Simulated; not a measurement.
# O4Sc2K2, PBE: a self-consistent calculation at fixed positions

Program: an electronic-structure code (development build), plane waves with its own PAW datasets. The cell is a known structure type with other elements put in, then strained and with its atoms displaced. It was generated, and needn't be a real material.

## Input

Lengths are in Å, energies in eV and positions fractional. Keys for the starting density, mixing and convergence are left out.

```yaml
crystal:
  lattice:
    - [3.168103, 0.005726, -0.017536]
    - [-1.579093, 2.614573, -0.053968]
    - [-0.068968, -0.284908, 13.195326]
  atoms:
    - { symbol: O, position: [0.375355, 0.681943, 0.091082] }
    - { symbol: O, position: [0.636015, 0.2943, 0.589615] }
    - { symbol: O, position: [0.311957, 0.659589, 0.416993] }
    - { symbol: O, position: [0.663207, 0.322264, 0.922947] }
    - { symbol: Sc, position: [0.991207, 0.978131, 0.000958] }
    - { symbol: Sc, position: [0.00076, 0.003486, 0.503988] }
    - { symbol: K, position: [0.727248, 0.353311, 0.246048] }
    - { symbol: K, position: [0.320925, 0.676208, 0.745639] }
kpoints:
  mp_grid: { grid: [7, 7, 2], shift: [0.0, 0.5, 0.0] }
magnetization:
  spin_polarized: false
scf:
  occupations: { method: fermi_dirac }
  lower_state_search: "off"
hamiltonian:
  pseudopotentials: { kind: paw }
  xc: pbe
basis:
  ecutwfc: 420
```

## Result

- Free energy: -9628.0560 eV per cell, -1203.5070 eV per atom (its zero depends on the PAW datasets)
- Energy extrapolated to zero smearing: -9628.0560 eV per cell
- Valence electrons: 64
- k-points at the start of the run: 50
- Spin: not polarised

Electrons near each atom are the smooth valence density's integral over a sphere (radii in Å: O 0.95, Sc 1.40, K 1.40). The spheres may overlap, only waves up to 11 Å⁻¹ are summed, and the values aren't ionic charges.

| Atom | Electrons |
|---|---|
| O 1 | 5.70 |
| O 2 | 5.73 |
| O 3 | 5.70 |
| O 4 | 5.75 |
| Sc 5 | 10.26 |
| Sc 6 | 10.15 |
| K 7 | 7.92 |
| K 8 | 7.92 |

Long-wave Fourier components of the smooth valence density, as the integral over the cell of the density times exp(-iG·r), in electrons:

| h k l | d, Å | Re | Im |
|---|---|---|---|
| 0 0 1 | 13.184 | 0.07 | -0.07 |
| 0 0 2 | 6.592 | 14.8 | -2.13 |
| 0 0 3 | 4.395 | 0.54 | 0.44 |
| 0 0 4 | 3.296 | 13.8 | 1.64 |
| 1 0 0 | 2.714 | -0.78 | 0.62 |
| 1 -1 0 | 2.706 | -3.10 | 0.29 |
| 1 0 -1 | 2.675 | -2.30 | 3.23 |
| 1 -1 1 | 2.658 | 1.41 | -0.34 |
| 1 -1 -1 | 2.643 | 0.14 | -0.76 |
| 1 0 1 | 2.641 | 0.89 | 0.66 |
| 0 0 5 | 2.637 | 0.37 | 1.32 |
| 0 1 0 | 2.615 | -0.45 | 0.61 |
| 0 1 -1 | 2.588 | -0.43 | -0.45 |
| 0 1 1 | 2.543 | 0.00 | 2.23 |

This state isn't known to be the ground state.
